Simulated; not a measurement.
# Mn2IrO3, r2SCAN: a self-consistent calculation at fixed positions

Program: an electronic-structure code (development build), plane waves with its own PAW datasets. The cell is a known structure type with other elements put in, then strained and with its atoms displaced. It was generated, and needn't be a real material.

## Input

Lengths are in Å, energies in eV and positions fractional. Keys for the starting density, mixing and convergence are left out.

```yaml
crystal:
  lattice:
    - [2.754788, 4.586532, -0.113921]
    - [-2.621674, 4.509678, -0.107488]
    - [-0.004326, -0.085957, 3.539609]
  atoms:
    - { symbol: Mn, position: [0.32993, 0.344241, 0.482334] }
    - { symbol: Mn, position: [0.657788, 0.661702, 0.491607] }
    - { symbol: Ir, position: [0.000465, 0.0075, 0.000206] }
    - { symbol: O, position: [0.496647, 0.50724, 0.992742] }
    - { symbol: O, position: [0.49311, 0.996629, 0.007588] }
    - { symbol: O, position: [0.002646, 0.501068, 0.993243] }
kpoints:
  mp_grid: { grid: [4, 4, 5], shift: [0.0, 0.0, 0.0] }
magnetization:
  spin_polarized: false
scf:
  occupations: { method: tetrahedron }
  lower_state_search: "off"
hamiltonian:
  pseudopotentials: { kind: paw }
  xc: r2scan
basis:
  ecutwfc: 500
```

## Result

- Free energy: -21448.2052 eV per cell, -3574.7009 eV per atom (its zero depends on the PAW datasets)
- Valence electrons: 65
- k-points at the start of the run: 42
- Spin: not polarised

Electrons near each atom are the smooth valence density's integral over a sphere (radii in Å: Mn 1.40, Ir 1.40, O 0.95). The spheres may overlap, only waves up to 11 Å⁻¹ are summed, and the values aren't ionic charges.

| Atom | Electrons |
|---|---|
| Mn 1 | 13.81 |
| Mn 2 | 13.82 |
| Ir 3 | 15.24 |
| O 4 | 5.47 |
| O 5 | 5.45 |
| O 6 | 5.45 |

Long-wave Fourier components of the smooth valence density, as its integral over the cell times exp(-iG·r), in electrons:

| h k l | d, Å | Re | Im |
|---|---|---|---|
| 1 0 0 | 4.686 | -4.80 | -0.97 |
| 0 1 0 | 4.569 | -5.49 | 0.01 |
| 1 1 0 | 4.543 | -2.97 | -1.22 |
| 0 0 1 | 3.537 | 3.39 | -1.70 |
| 1 0 -1 | 2.859 | 15.9 | -1.04 |
| 1 1 -1 | 2.859 | 13.3 | -1.48 |
| 0 1 -1 | 2.829 | 16.2 | -0.68 |
| 1 0 1 | 2.788 | 14.5 | 0.99 |
| 0 1 1 | 2.765 | 14.9 | -0.05 |
| 1 1 1 | 2.727 | 13.7 | 0.41 |
| 1 -1 0 | 2.687 | 23.9 | 1.73 |
| 2 1 0 | 2.672 | 23.7 | 1.26 |
| 1 2 0 | 2.607 | 23.3 | -1.00 |
| 2 0 0 | 2.343 | 10.1 | -0.34 |

This state isn't known to be the ground state.
